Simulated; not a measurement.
# Ga4Pt12, a composed functional: a self-consistent calculation at fixed positions

Program: an electronic-structure code (development build), plane waves with its own PAW datasets. The cell is strained, with displaced atoms. It was generated, and needn't be a real material.

## Input

Lengths are in Å, energies in eV and positions fractional. Keys for the starting density, mixing and convergence are left out.

```yaml
crystal:
  lattice:
    - [5.448252, -0.018495, -0.051214]
    - [-0.018495, 5.420592, -0.035755]
    - [-0.073803, -0.051526, 7.962181]
  atoms:
    - { symbol: Ga, position: [0.005509, 0.478272, 0.273735] }
    - { symbol: Ga, position: [0.507954, 0.040724, 0.290196] }
    - { symbol: Ga, position: [0.503622, 0.013618, 0.767702] }
    - { symbol: Ga, position: [0.952722, 0.515972, 0.749497] }
    - { symbol: Pt, position: [0.234295, 0.764105, 0.023935] }
    - { symbol: Pt, position: [0.289835, 0.209642, 0.004183] }
    - { symbol: Pt, position: [0.752159, 0.287664, 0.974056] }
    - { symbol: Pt, position: [0.744634, 0.720706, 0.018613] }
    - { symbol: Pt, position: [0.987802, 0.99753, 0.287304] }
    - { symbol: Pt, position: [0.478657, 0.463321, 0.719276] }
    - { symbol: Pt, position: [0.988536, 0.017425, 0.766476] }
    - { symbol: Pt, position: [0.461948, 0.495672, 0.254218] }
    - { symbol: Pt, position: [0.292222, 0.832268, 0.505353] }
    - { symbol: Pt, position: [0.173929, 0.348916, 0.494185] }
    - { symbol: Pt, position: [0.704452, 0.203774, 0.498652] }
    - { symbol: Pt, position: [0.843483, 0.702294, 0.47838] }
kpoints:
  mp_grid: { grid: [4, 4, 3], shift: [0.0, 0.5, 0.0] }
magnetization:
  spin_polarized: false
scf:
  occupations: { method: fermi_dirac }
  lower_state_search: "off"
hamiltonian:
  pseudopotentials: { kind: paw }
  xc: { exchange: rpbe, correlation: pbe }
basis:
  ecutwfc: 420
```

## Result

- Free energy: -165594.1157 eV per cell, -10349.6322 eV per atom (its zero depends on the PAW datasets)
- Energy extrapolated to zero smearing: -165593.9442 eV per cell
- Valence electrons: 268
- k-points at the start of the run: 24
- Spin: not polarised

Electrons near each atom are the smooth valence density's integral over a sphere (radii in Å: Ga 1.40, Pt 1.40). The spheres may overlap, only waves up to 11 Å⁻¹ are summed, and the values aren't ionic charges.

| Atom | Electrons |
|---|---|
| Ga 1 | 13.23 |
| Ga 2 | 12.87 |
| Ga 3 | 12.46 |
| Ga 4 | 12.45 |
| Pt 5 | 17.12 |
| Pt 6 | 17.26 |
| Pt 7 | 17.36 |
| Pt 8 | 17.16 |
| Pt 9 | 17.39 |
| Pt 10 | 17.22 |
| Pt 11 | 17.13 |
| Pt 12 | 17.24 |
| Pt 13 | 17.29 |
| Pt 14 | 17.63 |
| Pt 15 | 17.48 |
| Pt 16 | 17.53 |

Long-wave Fourier components of the smooth valence density, as its integral over the cell times exp(-iG·r), in electrons:

| h k l | d, Å | Re | Im |
|---|---|---|---|
| 0 0 1 | 7.961 | -9.65 | -4.10 |
| 1 0 0 | 5.447 | 4.56 | -0.03 |
| 0 1 0 | 5.420 | -2.60 | -8.17 |
| 1 0 -1 | 4.535 | -1.78 | 3.37 |
| 0 1 -1 | 4.508 | -5.14 | -0.76 |
| 1 0 1 | 4.457 | -14.0 | -0.20 |
| 0 1 1 | 4.453 | 8.44 | 2.91 |
| 0 0 2 | 3.980 | 14.6 | 15.2 |
| 1 -1 0 | 3.856 | -0.56 | -15.6 |
| 1 1 0 | 3.829 | 5.62 | 7.50 |
| 1 1 -1 | 3.481 | -1.16 | -13.7 |
| 1 -1 -1 | 3.475 | 3.17 | -7.60 |
| 1 -1 1 | 3.465 | 13.8 | -13.9 |
| 1 1 1 | 3.421 | 7.43 | -7.20 |

This state isn't known to be the ground state.
